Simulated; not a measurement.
# PLiS4Zn, a composed functional: a self-consistent calculation at fixed positions

Program: an electronic-structure code (development build), plane waves with its own PAW datasets. The cell is strained, with displaced atoms. It was generated, and needn't be a real material.

## Input

Lengths are in Å, energies in eV and positions fractional. Keys for the starting density, mixing and convergence are left out.

```yaml
crystal:
  lattice:
    - [0.028415, 5.873864, 0.027508]
    - [5.825505, 0.028415, 0.082499]
    - [2.862879, 2.929773, -4.549752]
  atoms:
    - { symbol: P, position: [0.768473, 0.259944, 0.496232] }
    - { symbol: Li, position: [0.499324, 0.495634, 0.003245] }
    - { symbol: S, position: [0.398327, 0.921066, 0.73763] }
    - { symbol: S, position: [0.093458, 0.158703, 0.253884] }
    - { symbol: S, position: [0.848745, 0.344572, 0.741103] }
    - { symbol: S, position: [0.648699, 0.593422, 0.267146] }
    - { symbol: Zn, position: [0.000749, 0.001383, 0.996982] }
kpoints:
  mp_grid: { grid: [2, 2, 2], shift: [0, 0, 0] }
magnetization:
  spin_polarized: false
scf:
  occupations: { method: fermi_dirac }
hamiltonian:
  pseudopotentials: { kind: paw }
  xc: { preset: r2scan0, exx: 0.118 }
basis:
  ecutwfc: 500
```

## Result

The hybrid ran on the mesh above. Its free energy and density were then corrected to a 4×4×4 mesh, by adding the change that an r2SCAN run showed between the two meshes.

- Free energy: -7917.1298 eV per cell, -1131.0185 eV per atom (its zero depends on the PAW datasets)
- Valence electrons: 44
- k-points at the start of the run: 8
- Spin: not polarised

Electrons near each atom are the smooth valence density's integral over a sphere (radii in Å: P 1.39, Li 1.40, S 1.32, Zn 1.40). The spheres may overlap, only waves up to 11 Å⁻¹ are summed, and the values aren't ionic charges.

| Atom | Electrons |
|---|---|
| P 1 | 5.17 |
| Li 2 | 2.84 |
| S 3 | 5.32 |
| S 4 | 5.46 |
| S 5 | 5.52 |
| S 6 | 5.37 |
| Zn 7 | 11.29 |

Long-wave Fourier components of the smooth valence density, as the integral over the cell of the density times exp(-iG·r), in electrons:

| h k l | d, Å | Re | Im |
|---|---|---|---|
| 0 1 0 | 4.985 | 7.82 | -6.14 |
| 1 0 0 | 4.972 | 8.29 | 5.15 |
| 1 0 1 | 4.931 | 8.05 | -5.33 |
| 0 1 1 | 4.861 | 8.39 | 5.75 |
| 0 0 1 | 4.603 | 8.02 | 0.10 |
| 1 1 1 | 4.155 | 8.61 | 1.08 |
| 1 -1 0 | 4.116 | 8.62 | -0.10 |
| 1 1 0 | 3.126 | 12.1 | -11.2 |
| 1 -1 1 | 3.089 | 12.6 | -10.4 |
| 1 -1 -1 | 3.048 | 11.5 | 10.1 |
| 1 1 2 | 3.045 | 12.1 | 10.2 |
| 2 0 1 | 2.937 | 2.18 | -0.62 |
| 0 2 1 | 2.912 | 2.60 | 0.42 |
| 0 1 -1 | 2.747 | 6.26 | -0.57 |

This state isn't known to be the ground state.
